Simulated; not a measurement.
# Hf6Te6Ge6, PBE: a self-consistent calculation at fixed positions

Program: an electronic-structure code (development build), plane waves with its own PAW datasets. The cell is a slab in vacuum. It was generated, and needn't be a real material.

## Input

Lengths are in Å, energies in eV and positions fractional. Keys for the starting density, mixing and convergence are left out.

```yaml
crystal:
  lattice:
    - [8.5185, 0.0, 0.0]
    - [0.030997, 3.879258, 0.0]
    - [0.0, 0.0, 27.37433707]
  atoms:
    - { symbol: Hf, position: [0.278896, 0.002388, 0.32086909] }
    - { symbol: Hf, position: [0.232536, 0.99713, 0.4613809] }
    - { symbol: Hf, position: [0.268569, 0.997368, 0.60705871] }
    - { symbol: Hf, position: [0.755024, 0.450699, 0.39232278] }
    - { symbol: Hf, position: [0.760857, 0.465868, 0.53120815] }
    - { symbol: Hf, position: [0.767271, 0.469795, 0.6727258] }
    - { symbol: Te, position: [0.600631, 0.971542, 0.31834925] }
    - { symbol: Te, position: [0.625501, 0.032847, 0.45467799] }
    - { symbol: Te, position: [0.625322, 0.971055, 0.59763397] }
    - { symbol: Te, position: [0.376195, 0.498313, 0.38991401] }
    - { symbol: Te, position: [0.395733, 0.490885, 0.53136919] }
    - { symbol: Te, position: [0.374386, 0.497104, 0.68165075] }
    - { symbol: Ge, position: [0.984978, 0.965811, 0.38639318] }
    - { symbol: Ge, position: [0.993884, 0.936353, 0.52621707] }
    - { symbol: Ge, position: [0.018454, 0.97705, 0.67545181] }
    - { symbol: Ge, position: [0.998544, 0.48762, 0.32526457] }
    - { symbol: Ge, position: [0.008863, 0.474589, 0.45727696] }
    - { symbol: Ge, position: [0.001481, 0.460729, 0.60108052] }
kpoints:
  mp_grid: { grid: [2, 5, 1], shift: [0.5, 0.0, 0.0] }
magnetization:
  spin_polarized: false
scf:
  occupations: { method: fermi_dirac }
hamiltonian:
  pseudopotentials: { kind: paw }
  xc: pbe
basis:
  ecutwfc: 420
```

## Result

- Free energy: -161982.7872 eV per cell, -8999.0437 eV per atom (its zero depends on the PAW datasets)
- Energy extrapolated to zero smearing: -161982.6706 eV per cell
- Valence electrons: 336
- k-points at the start of the run: 5
- Spin: not polarised

Electrons near each atom are the smooth valence density's integral over a sphere (radii in Å: Hf 1.40, Te 1.40, Ge 1.40). The spheres may overlap, only waves up to 11 Å⁻¹ are summed, and the values aren't ionic charges.

| Atom | Electrons |
|---|---|
| Hf 1 | 23.89 |
| Hf 2 | 23.97 |
| Hf 3 | 23.84 |
| Hf 4 | 24.07 |
| Hf 5 | 23.99 |
| Hf 6 | 23.71 |
| Te 7 | 14.19 |
| Te 8 | 14.31 |
| Te 9 | 14.25 |
| Te 10 | 14.26 |
| Te 11 | 14.22 |
| Te 12 | 14.10 |
| Ge 13 | 13.16 |
| Ge 14 | 13.09 |
| Ge 15 | 12.79 |
| Ge 16 | 12.89 |
| Ge 17 | 13.16 |
| Ge 18 | 12.95 |

Long-wave Fourier components of the smooth valence density, as the integral over the cell of the density times exp(-iG·r), in electrons:

| h k l | d, Å | Re | Im |
|---|---|---|---|
| 0 0 1 | 27.374 | -245 | -6.29 |
| 0 0 2 | 13.687 | 56.6 | 7.13 |
| 0 0 3 | 9.125 | 65.7 | -3.39 |
| 1 0 0 | 8.518 | 14.3 | -0.20 |
| 1 0 1 | 8.133 | -24.2 | 1.82 |
| 1 0 -1 | 8.133 | -1.62 | -6.70 |
| 1 0 2 | 7.232 | 14.2 | 5.05 |
| 1 0 -2 | 7.232 | 2.40 | 7.44 |
| 0 0 4 | 6.844 | -53.3 | 0.25 |
| 1 0 3 | 6.227 | 8.48 | -11.9 |
| 1 0 -3 | 6.227 | -11.9 | 2.17 |
| 0 0 5 | 5.475 | -19.9 | -0.28 |
| 1 0 4 | 5.335 | -15.0 | 9.95 |
| 1 0 -4 | 5.335 | 11.1 | -12.4 |

This state isn't known to be the ground state.
